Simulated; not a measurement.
# Yb4Ge4Pd4, a composed functional: a self-consistent calculation at fixed positions

Program: an electronic-structure code (development build), plane waves with its own PAW datasets. The cell is a known structure type with other elements put in, then strained and with its atoms displaced. It was generated, and needn't be a real material.

## Input

Lengths are in Å, energies in eV and positions fractional. Keys for the starting density, mixing and convergence are left out.

```yaml
crystal:
  lattice:
    - [7.351329, -0.003837, -0.002718]
    - [-0.002268, 4.337857, 0.019296]
    - [-0.002998, 0.035996, 8.019674]
  atoms:
    - { symbol: Yb, position: [0.010099, 0.271734, 0.683142] }
    - { symbol: Yb, position: [0.455149, 0.759121, 0.178392] }
    - { symbol: Yb, position: [0.520264, 0.246702, 0.836995] }
    - { symbol: Yb, position: [0.001486, 0.765236, 0.339219] }
    - { symbol: Ge, position: [0.278536, 0.246314, 0.390745] }
    - { symbol: Ge, position: [0.225428, 0.729693, 0.881031] }
    - { symbol: Ge, position: [0.77754, 0.261082, 0.132545] }
    - { symbol: Ge, position: [0.729642, 0.741147, 0.601436] }
    - { symbol: Pd, position: [0.169116, 0.25551, 0.059879] }
    - { symbol: Pd, position: [0.381376, 0.774506, 0.578663] }
    - { symbol: Pd, position: [0.63158, 0.215297, 0.419697] }
    - { symbol: Pd, position: [0.868701, 0.731473, 0.912406] }
kpoints:
  mp_grid: { grid: [3, 4, 3], shift: [0.5, 0.0, 0.0] }
magnetization:
  spin_polarized: false
scf:
  occupations: { method: fermi_dirac }
  lower_state_search: "off"
hamiltonian:
  pseudopotentials: { kind: paw }
  xc: { exchange: { pbe: 0.23, rpw86: 0.77 }, correlation: pbe }
basis:
  ecutwfc: 420
```

## Result

- Free energy: -100708.2448 eV per cell, -8392.3537 eV per atom (its zero depends on the PAW datasets)
- Energy extrapolated to zero smearing: -100707.9565 eV per cell
- Valence electrons: 224
- k-points at the start of the run: 19
- Spin: not polarised

Electrons near each atom are the smooth valence density's integral over a sphere (radii in Å: Yb 1.40, Ge 1.40, Pd 1.40). The spheres may overlap, only waves up to 11 Å⁻¹ are summed, and the values aren't ionic charges.

| Atom | Electrons |
|---|---|
| Yb 1 | 22.04 |
| Yb 2 | 22.04 |
| Yb 3 | 22.01 |
| Yb 4 | 22.00 |
| Ge 5 | 13.01 |
| Ge 6 | 13.03 |
| Ge 7 | 12.87 |
| Ge 8 | 13.02 |
| Pd 9 | 17.24 |
| Pd 10 | 17.27 |
| Pd 11 | 17.30 |
| Pd 12 | 17.20 |

Long-wave Fourier components of the smooth valence density, as its integral over the cell times exp(-iG·r), in electrons:

| h k l | d, Å | Re | Im |
|---|---|---|---|
| 0 0 1 | 8.019 | -1.46 | 1.62 |
| 1 0 0 | 7.351 | -2.84 | -6.27 |
| 1 0 -1 | 5.421 | 6.81 | -9.68 |
| 1 0 1 | 5.417 | -2.40 | -1.03 |
| 0 1 0 | 4.338 | 1.26 | 0.07 |
| 0 0 2 | 4.010 | -4.34 | 8.33 |
| 0 1 1 | 3.830 | 4.26 | -11.5 |
| 0 1 -1 | 3.801 | -17.7 | 1.49 |
| 1 -1 0 | 3.738 | -10.7 | -3.06 |
| 1 1 0 | 3.734 | -3.84 | 2.39 |
| 2 0 0 | 3.676 | 20.4 | 5.99 |
| 1 0 -2 | 3.521 | -5.40 | -5.49 |
| 1 0 2 | 3.519 | -0.54 | 2.26 |
| 1 -1 -1 | 3.398 | 2.06 | -3.46 |

This state isn't known to be the ground state.
